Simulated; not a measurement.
# O8Mg2Na4Re2, PBE: a self-consistent calculation at fixed positions

Program: an electronic-structure code (development build), plane waves with its own PAW datasets. The cell is a known structure type with other elements put in, at an estimated volume. It was generated, and needn't be a real material.

## Input

Lengths are in Å, energies in eV and positions fractional. Keys for the starting density, mixing and convergence are left out.

```yaml
crystal:
  lattice:
    - [7.085862, 0.0, 0.0]
    - [0.0, 5.539397, 0.0]
    - [0.002778, 0.0, 5.313134]
  atoms:
    - { symbol: O, position: [0.71678, 0.60026, 0.43548] }
    - { symbol: O, position: [0.21678, 0.39974, 0.93548] }
    - { symbol: O, position: [0.27791, 0.71452, 0.31204] }
    - { symbol: O, position: [0.77791, 0.28548, 0.81204] }
    - { symbol: Mg, position: [0.0, 0.18612, 0.0] }
    - { symbol: Mg, position: [0.5, 0.81388, 0.5] }
    - { symbol: O, position: [0.93827, 0.21182, 0.36245] }
    - { symbol: O, position: [0.43827, 0.78818, 0.86245] }
    - { symbol: O, position: [0.55832, 0.15553, 0.42645] }
    - { symbol: O, position: [0.05832, 0.84447, 0.92645] }
    - { symbol: Na, position: [0.49469, 0.18565, 0.98922] }
    - { symbol: Na, position: [0.99469, 0.81435, 0.48922] }
    - { symbol: Na, position: [0.7499, 0.6718, 0.98468] }
    - { symbol: Na, position: [0.2499, 0.3282, 0.48468] }
    - { symbol: Re, position: [0.24768, 0.68748, 0.00561] }
    - { symbol: Re, position: [0.74768, 0.31252, 0.50561] }
kpoints:
  mp_grid: { grid: [3, 3, 4], shift: [0.0, 0.0, 0.0] }
magnetization:
  spin_polarized: false
scf:
  occupations: { method: fermi_dirac }
  lower_state_search: "off"
hamiltonian:
  pseudopotentials: { kind: paw }
  xc: pbe
basis:
  ecutwfc: 420
```

## Result

- Free energy: -36062.2557 eV per cell, -2253.8910 eV per atom (its zero depends on the PAW datasets)
- Energy extrapolated to zero smearing: -36062.0779 eV per cell
- Valence electrons: 134
- k-points at the start of the run: 14
- Spin: not polarised

Electrons near each atom are the smooth valence density's integral over a sphere (radii in Å: O 0.95, Mg 1.40, Na 1.40, Re 1.40). The spheres may overlap, only waves up to 11 Å⁻¹ are summed, and the values aren't ionic charges.

| Atom | Electrons |
|---|---|
| O 1 | 6.00 |
| O 2 | 6.00 |
| O 3 | 6.02 |
| O 4 | 6.02 |
| Mg 5 | 9.85 |
| Mg 6 | 9.85 |
| O 7 | 6.00 |
| O 8 | 6.00 |
| O 9 | 5.99 |
| O 10 | 5.99 |
| Na 11 | 8.50 |
| Na 12 | 8.50 |
| Na 13 | 8.45 |
| Na 14 | 8.45 |
| Re 15 | 17.18 |
| Re 16 | 17.18 |

Long-wave Fourier components of the smooth valence density, as its integral over the cell times exp(-iG·r), in electrons:

| h k l | d, Å | Re | Im |
|---|---|---|---|
| 0 1 0 | 5.539 | -6.24 | 0.00 |
| 1 1 0 | 4.364 | 17.2 | -5.24 |
| 1 -1 0 | 4.364 | -17.2 | 5.24 |
| 1 0 1 | 4.252 | 3.68 | -19.7 |
| 1 0 -1 | 4.250 | 9.63 | -16.7 |
| 0 1 1 | 3.834 | 0.60 | 8.12 |
| 0 1 -1 | 3.834 | -0.60 | 8.12 |
| 2 0 0 | 3.543 | -7.60 | 0.07 |
| 1 1 1 | 3.373 | 3.08 | 3.40 |
| 1 -1 1 | 3.373 | 3.08 | 3.40 |
| 1 1 -1 | 3.372 | 0.34 | 4.83 |
| 1 -1 -1 | 3.372 | 0.34 | 4.83 |
| 2 1 0 | 2.985 | 37.0 | 0.93 |
| 2 -1 0 | 2.985 | 37.0 | 0.93 |

This state isn't known to be the ground state.
